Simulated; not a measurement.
# Cl6Al2, r2SCAN: a self-consistent calculation at fixed positions

Program: an electronic-structure code (development build), plane waves with its own PAW datasets. The cell is strained, with displaced atoms. It was generated, and needn't be a real material.

## Input

Lengths are in Å, energies in eV and positions fractional. Keys for the starting density, mixing and convergence are left out.

```yaml
crystal:
  lattice:
    - [2.899781, 5.110868, 0.044553]
    - [2.838315, -5.075348, -0.015545]
    - [1.839424, -0.022724, -5.671801]
  atoms:
    - { symbol: Cl, position: [0.398886, 0.073437, 0.241458] }
    - { symbol: Cl, position: [0.945952, 0.577785, 0.776402] }
    - { symbol: Cl, position: [0.569469, 0.946012, 0.773866] }
    - { symbol: Cl, position: [0.059668, 0.423112, 0.254083] }
    - { symbol: Cl, position: [0.198397, 0.191937, 0.769073] }
    - { symbol: Cl, position: [0.807099, 0.768742, 0.241564] }
    - { symbol: Al, position: [0.107641, 0.805888, 0.013552] }
    - { symbol: Al, position: [0.840643, 0.167747, 0.974241] }
kpoints:
  mp_grid: { grid: [4, 4, 3], shift: [0.5, 0.0, 0.5] }
magnetization:
  spin_polarized: false
scf:
  occupations: { method: methfessel_paxton, width: 0.0221 }
  lower_state_search: "off"
hamiltonian:
  pseudopotentials: { kind: paw }
  xc: r2scan
basis:
  ecutwfc: 500
```

## Result

- Free energy: -7594.4759 eV per cell, -949.3095 eV per atom (its zero depends on the PAW datasets)
- Energy extrapolated to zero smearing: -7594.4759 eV per cell
- Valence electrons: 48
- k-points at the start of the run: 24
- Spin: not polarised

Electrons near each atom are the smooth valence density's integral over a sphere (radii in Å: Cl 1.28, Al 1.40). The spheres may overlap, only waves up to 11 Å⁻¹ are summed, and the values aren't ionic charges.

| Atom | Electrons |
|---|---|
| Cl 1 | 6.28 |
| Cl 2 | 6.44 |
| Cl 3 | 6.36 |
| Cl 4 | 6.30 |
| Cl 5 | 6.39 |
| Cl 6 | 6.44 |
| Al 7 | 3.18 |
| Al 8 | 2.54 |

Long-wave Fourier components of the smooth valence density, as the integral over the cell of the density times exp(-iG·r), in electrons:

| h k l | d, Å | Re | Im |
|---|---|---|---|
| 0 0 1 | 5.681 | 6.45 | -0.20 |
| 1 -1 0 | 5.093 | -4.10 | -2.62 |
| 1 0 0 | 4.848 | 6.25 | -0.91 |
| 0 1 0 | 4.786 | 4.08 | -0.18 |
| 1 0 1 | 4.288 | 2.09 | -0.25 |
| 0 1 1 | 4.277 | 2.79 | 1.94 |
| 1 -1 -1 | 3.814 | 0.79 | 0.51 |
| 1 -1 1 | 3.770 | -2.51 | -1.68 |
| 1 0 -1 | 3.284 | 0.40 | 0.71 |
| 0 1 -1 | 3.251 | -0.16 | -0.88 |
| 2 -1 0 | 2.904 | 0.49 | -0.46 |
| 1 -2 0 | 2.865 | 0.35 | -0.64 |
| 0 0 2 | 2.840 | -18.3 | 2.36 |
| 1 1 1 | 2.821 | 0.69 | 0.63 |

This state isn't known to be the ground state.
